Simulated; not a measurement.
# Zr, a composed functional: a self-consistent calculation at fixed positions

Program: an electronic-structure code (development build), plane waves with its own PAW datasets. The system is an isolated atom, molecule or cluster in a periodic box.

## Input

Lengths are in Å, energies in eV and positions fractional. Keys for the starting density, mixing and convergence are left out.

```yaml
crystal:
  lattice:
    - [11.134571, 0.0, 0.0]
    - [0.0, 11.627475, 0.0]
    - [0.0, 0.0, 9.551664]
  atoms:
    - { symbol: Zr, position: [0.49632, 0.266548, 0.592781] }
kpoints:
  mp_grid: { grid: [1, 1, 1], shift: [0.0, 0.0, 0.0] }
magnetization:
  spin_polarized: false
scf:
  occupations: { method: fermi_dirac }
  lower_state_search: "off"
hamiltonian:
  pseudopotentials: { kind: paw }
  xc: { exchange: rpbe, correlation: lyp }
basis:
  ecutwfc: 420
```

## Result

- Free energy: -4183.7901 eV per cell, -4183.7901 eV per atom (its zero depends on the PAW datasets)
- Energy extrapolated to zero smearing: -4183.5393 eV per cell
- Valence electrons: 12
- k-points at the start of the run: 1
- Spin: not polarised

Electrons near each atom are the smooth valence density's integral over a sphere (radii in Å: Zr 1.40). The spheres may overlap, only waves up to 11 Å⁻¹ are summed, and the values aren't ionic charges.

| Atom | Electrons |
|---|---|
| Zr 1 | 9.66 |

Long-wave Fourier components of the smooth valence density, as its integral over the cell times exp(-iG·r), in electrons:

| h k l | d, Å | Re | Im |
|---|---|---|---|
| 0 1 0 | 11.627 | -1.16 | -11.1 |
| 1 0 0 | 11.135 | -11.1 | -0.26 |
| 0 0 1 | 9.552 | -9.06 | 5.98 |
| 1 1 0 | 8.042 | 0.84 | 10.4 |
| 1 -1 0 | 8.042 | 1.33 | -10.4 |
| 0 1 1 | 7.381 | 6.48 | 7.90 |
| 0 1 -1 | 7.381 | -4.71 | 9.07 |
| 1 0 1 | 7.250 | 8.61 | -5.40 |
| 1 0 -1 | 7.250 | 8.35 | 5.79 |
| 1 1 1 | 6.152 | -5.92 | -7.57 |
| 1 1 -1 | 6.152 | 4.62 | -8.42 |
| 1 -1 1 | 6.152 | 4.23 | 8.62 |
| 1 -1 -1 | 6.152 | -6.26 | 7.28 |
| 0 2 0 | 5.814 | -9.20 | 1.94 |

This state isn't known to be the ground state.
